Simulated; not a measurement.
# V2Cl6, r2SCAN: a self-consistent calculation at fixed positions

Program: an electronic-structure code (development build), plane waves with its own PAW datasets. The cell is strained, with displaced atoms. It was generated, and needn't be a real material.

## Input

Lengths are in Å, energies in eV and positions fractional. Keys for the starting density, mixing and convergence are left out.

```yaml
crystal:
  lattice:
    - [2.871658, 5.161307, -0.036758]
    - [-2.898508, 5.176809, -0.011341]
    - [-2.913994, 1.704068, 5.709041]
  atoms:
    - { symbol: V, position: [0.342609, 0.314029, 0.993379] }
    - { symbol: V, position: [0.661799, 0.676412, 0.011184] }
    - { symbol: Cl, position: [0.075034, 0.17572, 0.227053] }
    - { symbol: Cl, position: [0.733861, 0.853056, 0.221821] }
    - { symbol: Cl, position: [0.433615, 0.492637, 0.25176] }
    - { symbol: Cl, position: [0.910335, 0.839316, 0.752318] }
    - { symbol: Cl, position: [0.24486, 0.170318, 0.756116] }
    - { symbol: Cl, position: [0.591031, 0.497883, 0.763235] }
kpoints:
  mp_grid: { grid: [4, 4, 3], shift: [0.5, 0.0, 0.5] }
magnetization:
  spin_polarized: false
scf:
  occupations: { method: fermi_dirac, width: 0.0962 }
  lower_state_search: "off"
hamiltonian:
  pseudopotentials: { kind: paw }
  xc: r2scan
basis:
  ecutwfc: 500
```

## Result

- Free energy: -12345.7566 eV per cell, -1543.2196 eV per atom (its zero depends on the PAW datasets)
- Energy extrapolated to zero smearing: -12345.6000 eV per cell
- Valence electrons: 68
- k-points at the start of the run: 24
- Spin: not polarised

Electrons near each atom are the smooth valence density's integral over a sphere (radii in Å: V 1.40, Cl 1.28). The spheres may overlap, only waves up to 11 Å⁻¹ are summed, and the values aren't ionic charges.

| Atom | Electrons |
|---|---|
| V 1 | 12.19 |
| V 2 | 12.23 |
| Cl 3 | 6.27 |
| Cl 4 | 6.36 |
| Cl 5 | 6.23 |
| Cl 6 | 6.23 |
| Cl 7 | 6.28 |
| Cl 8 | 6.24 |

Long-wave Fourier components of the smooth valence density, as the integral over the cell of the density times exp(-iG·r), in electrons:

| h k l | d, Å | Re | Im |
|---|---|---|---|
| 0 0 1 | 5.704 | 24.7 | -0.14 |
| 1 1 0 | 4.961 | -11.3 | -0.58 |
| 0 1 1 | 4.847 | -7.62 | -0.29 |
| 1 0 0 | 4.807 | -11.7 | 1.28 |
| 1 1 1 | 4.406 | -12.5 | -0.91 |
| 1 0 -1 | 4.357 | -11.6 | -0.23 |
| 0 1 0 | 4.343 | -8.06 | -1.18 |
| 1 1 -1 | 3.311 | -9.07 | -0.44 |
| 0 1 2 | 3.269 | -5.13 | -1.08 |
| 1 0 1 | 3.239 | -7.99 | 1.43 |
| 1 2 1 | 2.965 | 4.89 | 0.76 |
| 2 1 0 | 2.951 | 6.01 | 0.16 |
| 1 -1 -1 | 2.885 | 6.83 | -0.65 |
| 0 0 2 | 2.852 | -3.17 | -1.56 |

This state isn't known to be the ground state.
